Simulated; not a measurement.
# S8Cu4Cd2Ge2, r2SCAN: a self-consistent calculation at fixed positions

Program: an electronic-structure code (development build), plane waves with its own PAW datasets. The cell matches entry 2107119 of the Crystallography Open Database, at 0.981 times its volume per atom.

## Input

Lengths are in Å, energies in eV and positions fractional. Keys for the starting density, mixing and convergence are left out.

```yaml
crystal:
  lattice:
    - [7.642405, 0.0, 0.0]
    - [0.0, 6.512736, 0.0]
    - [0.0, 0.0, 6.258386]
  atoms:
    - { symbol: S, position: [0.226, 0.344, 0.359] }
    - { symbol: S, position: [0.274, 0.656, 0.859] }
    - { symbol: S, position: [0.774, 0.344, 0.359] }
    - { symbol: S, position: [0.726, 0.656, 0.859] }
    - { symbol: S, position: [0.0, 0.199, 0.838] }
    - { symbol: S, position: [0.5, 0.801, 0.338] }
    - { symbol: Cu, position: [0.252, 0.324, 0.0] }
    - { symbol: Cu, position: [0.248, 0.676, 0.5] }
    - { symbol: Cu, position: [0.748, 0.324, 0.0] }
    - { symbol: Cu, position: [0.752, 0.676, 0.5] }
    - { symbol: S, position: [0.0, 0.851, 0.394] }
    - { symbol: S, position: [0.5, 0.149, 0.894] }
    - { symbol: Cd, position: [0.0, 0.848, 0.995] }
    - { symbol: Cd, position: [0.5, 0.152, 0.495] }
    - { symbol: Ge, position: [0.0, 0.179, 0.49] }
    - { symbol: Ge, position: [0.5, 0.821, 0.99] }
kpoints:
  mp_grid: { grid: [3, 3, 3], shift: [0.5, 0.5, 0.5] }
magnetization:
  spin_polarized: false
scf:
  occupations: { method: cold, width: 0.124 }
  lower_state_search: "off"
hamiltonian:
  pseudopotentials: { kind: paw }
  xc: r2scan
basis:
  ecutwfc: 500
```

## Result

- Free energy: -58921.8122 eV per cell, -3682.6133 eV per atom (its zero depends on the PAW datasets)
- Energy extrapolated to zero smearing: -58921.8122 eV per cell
- Valence electrons: 192
- k-points at the start of the run: 8
- Spin: not polarised

Electrons near each atom are the smooth valence density's integral over a sphere (radii in Å: S 1.32, Cu 1.40, Cd 1.40, Ge 1.40). The spheres may overlap, only waves up to 11 Å⁻¹ are summed, and the values aren't ionic charges.

| Atom | Electrons |
|---|---|
| S 1 | 5.51 |
| S 2 | 5.51 |
| S 3 | 5.51 |
| S 4 | 5.51 |
| S 5 | 5.54 |
| S 6 | 5.54 |
| Cu 7 | 18.77 |
| Cu 8 | 18.77 |
| Cu 9 | 18.77 |
| Cu 10 | 18.77 |
| S 11 | 5.52 |
| S 12 | 5.52 |
| Cd 13 | 18.77 |
| Cd 14 | 18.77 |
| Ge 15 | 13.52 |
| Ge 16 | 13.52 |

Long-wave Fourier components of the smooth valence density, as its integral over the cell times exp(-iG·r), in electrons:

| h k l | d, Å | Re | Im |
|---|---|---|---|
| 0 1 0 | 6.513 | -2.28 | 0.00 |
| 1 1 0 | 4.957 | 0.00 | 3.60 |
| 1 -1 0 | 4.957 | 0.00 | -3.60 |
| 1 0 1 | 4.842 | 5.39 | -0.41 |
| 1 0 -1 | 4.842 | 5.39 | 0.41 |
| 0 1 1 | 4.513 | -1.96 | -13.0 |
| 0 1 -1 | 4.513 | 1.96 | -13.0 |
| 1 1 1 | 3.886 | 7.46 | 0.26 |
| 1 1 -1 | 3.886 | 7.46 | -0.26 |
| 1 -1 1 | 3.886 | 7.46 | 0.26 |
| 1 -1 -1 | 3.886 | 7.46 | -0.26 |
| 2 0 0 | 3.821 | -11.2 | 0.00 |
| 2 1 0 | 3.296 | 64.3 | 0.00 |
| 2 -1 0 | 3.296 | 64.3 | 0.00 |

This state isn't known to be the ground state.
